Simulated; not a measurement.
# Zr2N2, a composed functional: a self-consistent calculation at fixed positions

Program: an electronic-structure code (development build), plane waves with its own PAW datasets. The cell is strained, with displaced atoms. It was generated, and needn't be a real material.

## Input

Lengths are in Å, energies in eV and positions fractional. Keys for the starting density, mixing and convergence are left out.

```yaml
crystal:
  lattice:
    - [-2.303537, 0.010974, 2.341343]
    - [2.235522, -0.009978, 2.273328]
    - [-0.020952, 4.619655, 0.000996]
  atoms:
    - { symbol: Zr, position: [0.975704, 0.031084, 0.980498] }
    - { symbol: Zr, position: [0.52734, 0.569408, 0.525454] }
    - { symbol: "N", position: [0.995953, 0.976511, 0.50353] }
    - { symbol: "N", position: [0.465898, 0.47375, 0.028148] }
kpoints:
  mp_grid: { grid: [4, 4, 3], shift: [0, 0, 0] }
magnetization:
  spin_polarized: false
scf:
  occupations: { method: fermi_dirac }
hamiltonian:
  pseudopotentials: { kind: paw }
  xc:
    exchange: hjs_pbesol
    correlation: pbesol
    exx: { coeff: 0.301, omega: 0.234 }
basis:
  ecutwfc: 420
```

## Result

The hybrid ran on the mesh above. Its free energy and density were then corrected to a 6×6×4 mesh, by adding the change that a PBEsol run showed between the two meshes.

- Free energy: -9066.9851 eV per cell, -2266.7463 eV per atom (its zero depends on the PAW datasets)
- Valence electrons: 34
- k-points at the start of the run: 26
- Spin: not polarised

Electrons near each atom are the smooth valence density's integral over a sphere (radii in Å: Zr 1.40, N 1.02). The spheres may overlap, only waves up to 11 Å⁻¹ are summed, and the values aren't ionic charges.

| Atom | Electrons |
|---|---|
| Zr 1 | 10.37 |
| Zr 2 | 10.44 |
| N 3 | 5.07 |
| N 4 | 4.99 |

Long-wave Fourier components of the smooth valence density, as its integral over the cell times exp(-iG·r), in electrons:

| h k l | d, Å | Re | Im |
|---|---|---|---|
| 0 0 1 | 4.620 | 0.00 | 1.79 |
| 1 0 0 | 3.284 | 0.10 | 1.42 |
| 0 1 0 | 3.188 | 0.48 | 1.40 |
| 1 0 1 | 2.685 | 3.50 | -0.41 |
| 1 0 -1 | 2.668 | 4.19 | -1.26 |
| 0 1 -1 | 2.631 | 3.66 | -4.53 |
| 0 1 1 | 2.616 | 2.96 | -3.52 |
| 0 0 2 | 2.310 | 12.9 | -1.32 |
| 1 1 0 | 2.307 | 12.5 | -1.08 |
| 1 -1 0 | 2.269 | 12.7 | 2.19 |
| 1 1 1 | 2.064 | 0.89 | 2.66 |
| 1 1 -1 | 2.063 | -0.05 | 1.63 |
| 1 -1 1 | 2.044 | -0.38 | 1.16 |
| 1 -1 -1 | 2.029 | 0.12 | 0.10 |

This state isn't known to be the ground state.
